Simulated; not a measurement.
# I4, PBEsol: a self-consistent calculation at fixed positions

Program: an electronic-structure code (development build), plane waves with its own PAW datasets. The cell is a known structure type with other elements put in, at an estimated volume. It was generated, and needn't be a real material.

## Input

Lengths are in Å, energies in eV and positions fractional. Keys for the starting density, mixing and convergence are left out.

```yaml
crystal:
  lattice:
    - [3.73621, 2.544317, 0.0]
    - [3.73621, -2.544317, 0.0]
    - [0.0, 0.0, -9.854281]
  atoms:
    - { symbol: I, position: [0.1381, 0.8619, 0.8891] }
    - { symbol: I, position: [0.3619, 0.6381, 0.3891] }
    - { symbol: I, position: [0.8619, 0.1381, 0.1109] }
    - { symbol: I, position: [0.6381, 0.3619, 0.6109] }
kpoints:
  mp_grid: { grid: [4, 4, 2], shift: [0.0, 0.0, 0.5] }
magnetization:
  spin_polarized: false
scf:
  occupations: { method: fermi_dirac }
  lower_state_search: "off"
hamiltonian:
  pseudopotentials: { kind: paw }
  xc: pbesol
basis:
  ecutwfc: 420
```

## Result

- Free energy: -29728.6658 eV per cell, -7432.1664 eV per atom (its zero depends on the PAW datasets)
- Energy extrapolated to zero smearing: -29728.6656 eV per cell
- Valence electrons: 68
- k-points at the start of the run: 7
- Spin: not polarised

Electrons near each atom are the smooth valence density's integral over a sphere (radii in Å: I 1.40). The spheres may overlap, only waves up to 11 Å⁻¹ are summed, and the values aren't ionic charges.

| Atom | Electrons |
|---|---|
| I 1 | 15.04 |
| I 2 | 15.04 |
| I 3 | 15.04 |
| I 4 | 15.04 |

Long-wave Fourier components of the smooth valence density, as its integral over the cell times exp(-iG·r), in electrons:

| h k l | d, Å | Re | Im |
|---|---|---|---|
| 0 0 2 | 4.927 | 9.68 | 0.00 |
| 0 1 1 | 3.868 | 23.9 | 0.00 |
| 0 1 -1 | 3.868 | 23.9 | 0.00 |
| 1 0 1 | 3.868 | 23.9 | 0.00 |
| 1 0 -1 | 3.868 | 23.9 | 0.00 |
| 1 1 0 | 3.736 | 47.0 | 0.00 |
| 0 1 2 | 3.199 | -31.9 | 0.00 |
| 0 1 -2 | 3.199 | 31.9 | 0.00 |
| 1 0 2 | 3.199 | 31.9 | 0.00 |
| 1 0 -2 | 3.199 | -31.9 | 0.00 |
| 1 1 2 | 2.977 | 7.15 | 0.00 |
| 1 1 -2 | 2.977 | 7.15 | 0.00 |
| 0 1 3 | 2.589 | -11.6 | 0.00 |
| 0 1 -3 | 2.589 | -11.6 | 0.00 |

This state isn't known to be the ground state.
